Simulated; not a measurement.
# YTl, PBE: a self-consistent calculation at fixed positions

Program: an electronic-structure code (development build), plane waves with its own PAW datasets. The cell is a known structure type with other elements put in, at an estimated volume. It was generated, and needn't be a real material.

## Input

Lengths are in Å, energies in eV and positions fractional. Keys for the starting density, mixing and convergence are left out.

```yaml
crystal:
  lattice:
    - [3.833986, 0.0, 0.0]
    - [0.0, 3.833986, 0.0]
    - [0.0, 0.0, 3.833986]
  atoms:
    - { symbol: "Y", position: [0.5, 0.5, 0.5] }
    - { symbol: Tl, position: [0.0, 0.0, 0.0] }
kpoints:
  mp_grid: { grid: [5, 5, 5], shift: [0.5, 0.5, 0.5] }
magnetization:
  spin_polarized: false
scf:
  occupations: { method: fermi_dirac }
  lower_state_search: "off"
hamiltonian:
  pseudopotentials: { kind: paw }
  xc: pbe
basis:
  ecutwfc: 420
```

## Result

- Free energy: -15293.6041 eV per cell, -7646.8021 eV per atom (its zero depends on the PAW datasets)
- Energy extrapolated to zero smearing: -15293.5777 eV per cell
- Valence electrons: 24
- k-points at the start of the run: 10
- Spin: not polarised

Electrons near each atom are the smooth valence density's integral over a sphere (radii in Å: Y 1.40, Tl 1.40). The spheres may overlap, only waves up to 11 Å⁻¹ are summed, and the values aren't ionic charges.

| Atom | Electrons |
|---|---|
| Y 1 | 8.79 |
| Tl 2 | 11.38 |

Long-wave Fourier components of the smooth valence density, as its integral over the cell times exp(-iG·r), in electrons:

| h k l | d, Å | Re | Im |
|---|---|---|---|
| 0 0 1 | 3.834 | 2.04 | 0.00 |
| 0 1 0 | 3.834 | 2.04 | 0.00 |
| 1 0 0 | 3.834 | 2.04 | 0.00 |
| 0 1 1 | 2.711 | 10.7 | 0.00 |
| 0 1 -1 | 2.711 | 10.7 | 0.00 |
| 1 0 1 | 2.711 | 10.7 | 0.00 |
| 1 0 -1 | 2.711 | 10.7 | 0.00 |
| 1 1 0 | 2.711 | 10.7 | 0.00 |
| 1 -1 0 | 2.711 | 10.7 | 0.00 |
| 1 1 1 | 2.214 | 1.01 | 0.00 |
| 1 1 -1 | 2.214 | 1.01 | 0.00 |
| 1 -1 1 | 2.214 | 1.01 | 0.00 |
| 1 -1 -1 | 2.214 | 1.01 | 0.00 |
| 0 0 2 | 1.917 | 6.13 | 0.00 |

This state isn't known to be the ground state.
